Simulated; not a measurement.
# Pb2Ti2O6, r2SCAN: a self-consistent calculation at fixed positions

Program: an electronic-structure code (development build), plane waves with its own PAW datasets. The cell matches entry 2107524 of the Crystallography Open Database, at 1.023 times its volume per atom.

## Input

Lengths are in Å, energies in eV and positions fractional. Keys for the starting density, mixing and convergence are left out.

```yaml
crystal:
  lattice:
    - [3.95077916, 0.0, 0.0]
    - [0.0, 7.90155831, 0.0]
    - [0.0, 0.0, 4.13355219]
  atoms:
    - { symbol: Pb, position: [0.0, 0.0, 0.0] }
    - { symbol: Pb, position: [0.0, 0.5, 0.0] }
    - { symbol: Ti, position: [0.5, 0.25, 0.5325] }
    - { symbol: Ti, position: [0.5, 0.75, 0.5325] }
    - { symbol: O, position: [0.5, 0.25, 0.096] }
    - { symbol: O, position: [0.5, 0.75, 0.096] }
    - { symbol: O, position: [0.5, 0.0, 0.596] }
    - { symbol: O, position: [0.5, 0.5, 0.596] }
    - { symbol: O, position: [0.0, 0.25, 0.596] }
    - { symbol: O, position: [0.0, 0.75, 0.596] }
kpoints:
  mp_grid: { grid: [5, 3, 4], shift: [0.0, 0.0, 0.5] }
magnetization:
  spin_polarized: true
scf:
  occupations: { method: fermi_dirac, width: 0.0207 }
hamiltonian:
  pseudopotentials: { kind: paw }
  xc: r2scan
basis:
  ecutwfc: 500
```

## Result

- Free energy: -32271.6852 eV per cell, -3227.1685 eV per atom (its zero depends on the PAW datasets)
- Energy extrapolated to zero smearing: -32271.6852 eV per cell
- Valence electrons: 88
- k-points at the start of the run: 12
- Spin: collinear, with every site's spin moment under 0.01 μB

Electrons near each atom are the smooth valence density's integral over a sphere (radii in Å: Pb 1.40, Ti 1.40, O 0.95). The spheres may overlap, only waves up to 11 Å⁻¹ are summed, and the values aren't ionic charges.

| Atom | Electrons |
|---|---|
| Pb 1 | 11.77 |
| Pb 2 | 11.77 |
| Ti 3 | 11.80 |
| Ti 4 | 11.80 |
| O 5 | 5.71 |
| O 6 | 5.71 |
| O 7 | 5.72 |
| O 8 | 5.72 |
| O 9 | 5.72 |
| O 10 | 5.72 |

Long-wave Fourier components of the smooth valence density, as its integral over the cell times exp(-iG·r), in electrons:

| h k l | d, Å | Re | Im |
|---|---|---|---|
| 0 0 1 | 4.134 | -6.54 | 9.36 |
| 1 0 0 | 3.951 | -8.66 | 0.00 |
| 0 2 0 | 3.951 | -8.66 | 0.00 |
| 1 0 1 | 2.856 | 20.4 | 2.18 |
| 1 0 -1 | 2.856 | 20.4 | -2.18 |
| 0 2 1 | 2.856 | 20.4 | 2.18 |
| 0 2 -1 | 2.856 | 20.4 | -2.18 |
| 1 2 0 | 2.794 | 18.6 | 0.00 |
| 1 -2 0 | 2.794 | 18.6 | 0.00 |
| 1 2 1 | 2.315 | 17.8 | -10.2 |
| 1 2 -1 | 2.315 | 17.8 | 10.2 |
| 1 -2 1 | 2.315 | 17.8 | -10.2 |
| 1 -2 -1 | 2.315 | 17.8 | 10.2 |
| 0 0 2 | 2.067 | 24.9 | -21.9 |

This state isn't known to be the ground state.
